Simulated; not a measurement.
# Ba2O6TbSb, PBE: a self-consistent calculation at fixed positions

Program: an electronic-structure code (development build), plane waves with its own PAW datasets. The cell is strained, with displaced atoms. It was generated, and needn't be a real material.

## Input

Lengths are in Å, energies in eV and positions fractional. Keys for the starting density, mixing and convergence are left out.

```yaml
crystal:
  lattice:
    - [0.012098, 4.188765, 4.1807]
    - [4.187434, 0.019633, 4.173165]
    - [4.185391, 4.179187, 0.021677]
  atoms:
    - { symbol: Ba, position: [0.258263, 0.265859, 0.253132] }
    - { symbol: Ba, position: [0.756336, 0.746806, 0.755991] }
    - { symbol: O, position: [0.782877, 0.217064, 0.221515] }
    - { symbol: O, position: [0.237896, 0.758084, 0.232738] }
    - { symbol: O, position: [0.225062, 0.779026, 0.757823] }
    - { symbol: O, position: [0.770574, 0.225362, 0.785492] }
    - { symbol: O, position: [0.2348, 0.227626, 0.780501] }
    - { symbol: O, position: [0.758316, 0.758845, 0.247257] }
    - { symbol: Tb, position: [0.485719, 0.50895, 0.507268] }
    - { symbol: Sb, position: [0.998631, 0.002121, 0.007425] }
kpoints:
  mp_grid: { grid: [4, 4, 4], shift: [0.0, 0.0, 0.0] }
magnetization:
  spin_polarized: false
scf:
  occupations: { method: fermi_dirac }
  lower_state_search: "off"
hamiltonian:
  pseudopotentials: { kind: paw }
  xc: pbe
basis:
  ecutwfc: 420
```

## Result

- Free energy: -31736.2604 eV per cell, -3173.6260 eV per atom (its zero depends on the PAW datasets)
- Energy extrapolated to zero smearing: -31735.8179 eV per cell
- Valence electrons: 90
- k-points at the start of the run: 36
- Spin: not polarised

Electrons near each atom are the smooth valence density's integral over a sphere (radii in Å: Ba 1.40, O 0.95, Tb 1.40, Sb 1.40). The spheres may overlap, only waves up to 11 Å⁻¹ are summed, and the values aren't ionic charges.

| Atom | Electrons |
|---|---|
| Ba 1 | 7.38 |
| Ba 2 | 7.38 |
| O 3 | 5.84 |
| O 4 | 5.77 |
| O 5 | 5.75 |
| O 6 | 5.78 |
| O 7 | 5.77 |
| O 8 | 5.73 |
| Tb 9 | 17.13 |
| Sb 10 | 14.68 |

Long-wave Fourier components of the smooth valence density, as its integral over the cell times exp(-iG·r), in electrons:

| h k l | d, Å | Re | Im |
|---|---|---|---|
| 1 1 1 | 4.840 | 1.08 | -0.47 |
| 1 0 0 | 4.821 | 0.35 | -1.28 |
| 0 1 0 | 4.809 | 0.04 | 0.83 |
| 0 0 1 | 4.806 | 0.76 | 0.03 |
| 0 1 1 | 4.180 | 25.1 | -2.67 |
| 1 0 1 | 4.174 | 25.0 | 1.63 |
| 1 1 0 | 4.166 | 24.9 | 0.83 |
| 2 1 1 | 2.959 | 18.0 | 0.23 |
| 1 1 2 | 2.957 | 18.4 | -3.73 |
| 1 2 1 | 2.956 | 18.2 | -2.92 |
| 1 -1 0 | 2.950 | 18.4 | 2.66 |
| 1 0 -1 | 2.946 | 18.1 | 2.01 |
| 0 1 -1 | 2.938 | 18.2 | -2.48 |
| 1 2 2 | 2.525 | -4.03 | -0.14 |

This state isn't known to be the ground state.
